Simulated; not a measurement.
# Pb4Cd4S4, PBE with spin-orbit coupling: a self-consistent calculation at fixed positions

Program: an electronic-structure code (development build), plane waves with its own PAW datasets. The cell is a known structure type with other elements put in, at an estimated volume. It was generated, and needn't be a real material.

## Input

Lengths are in Å, energies in eV and positions fractional. Keys for the starting density, mixing and convergence are left out.

```yaml
crystal:
  lattice:
    - [7.531402, 0.0, 0.0]
    - [0.0, 9.653888, 0.0]
    - [0.0, 0.0, 3.912417]
  atoms:
    - { symbol: Pb, position: [0.14, 0.138, 0.25] }
    - { symbol: Pb, position: [0.86, 0.862, 0.75] }
    - { symbol: Pb, position: [0.64, 0.362, 0.25] }
    - { symbol: Pb, position: [0.36, 0.638, 0.75] }
    - { symbol: Cd, position: [0.5, 0.79, 0.25] }
    - { symbol: Cd, position: [0.5, 0.21, 0.75] }
    - { symbol: Cd, position: [0.0, 0.71, 0.25] }
    - { symbol: Cd, position: [0.0, 0.29, 0.75] }
    - { symbol: S, position: [0.77, 0.04, 0.25] }
    - { symbol: S, position: [0.23, 0.96, 0.75] }
    - { symbol: S, position: [0.27, 0.46, 0.25] }
    - { symbol: S, position: [0.73, 0.54, 0.75] }
kpoints:
  mp_grid: { grid: [3, 2, 5], shift: [0.5, 0.0, 0.0] }
magnetization:
  noncollinear: true
  spin_orbit: true
scf:
  occupations: { method: fermi_dirac }
hamiltonian:
  pseudopotentials: { kind: paw_fr }
  xc: pbe
basis:
  ecutwfc: 420
```

## Result

- Free energy: -84414.1268 eV per cell, -7034.5106 eV per atom (its zero depends on the PAW datasets)
- Energy extrapolated to zero smearing: -84414.0724 eV per cell
- Valence electrons: 160
- k-points at the start of the run: 12
- Spin: spinor wavefunctions, with every site's spin moment under 0.01 μB

Electrons near each atom are the smooth valence density's integral over a sphere (radii in Å: Pb 1.40, Cd 1.40, S 1.32). The spheres may overlap, only waves up to 11 Å⁻¹ are summed, and the values aren't ionic charges.

| Atom | Electrons |
|---|---|
| Pb 1 | 12.15 |
| Pb 2 | 12.15 |
| Pb 3 | 12.15 |
| Pb 4 | 12.15 |
| Cd 5 | 18.79 |
| Cd 6 | 18.79 |
| Cd 7 | 18.79 |
| Cd 8 | 18.79 |
| S 9 | 5.23 |
| S 10 | 5.23 |
| S 11 | 5.23 |
| S 12 | 5.23 |

Long-wave Fourier components of the smooth valence density, as its integral over the cell times exp(-iG·r), in electrons:

| h k l | d, Å | Re | Im |
|---|---|---|---|
| 1 1 0 | 5.938 | 3.84 | 0.00 |
| 1 -1 0 | 5.938 | 3.84 | 0.00 |
| 0 2 0 | 4.827 | -50.6 | 0.00 |
| 1 2 0 | 4.064 | -21.8 | 0.00 |
| 1 -2 0 | 4.064 | 21.8 | 0.00 |
| 2 0 0 | 3.766 | 40.4 | 0.00 |
| 0 1 1 | 3.626 | 27.7 | 0.00 |
| 0 1 -1 | 3.626 | -27.7 | 0.00 |
| 2 1 0 | 3.508 | -25.2 | 0.00 |
| 2 -1 0 | 3.508 | 25.2 | 0.00 |
| 1 1 1 | 3.267 | -4.51 | 0.00 |
| 1 1 -1 | 3.267 | 4.51 | 0.00 |
| 1 -1 1 | 3.267 | -4.51 | 0.00 |
| 1 -1 -1 | 3.267 | 4.51 | 0.00 |

This state isn't known to be the ground state.
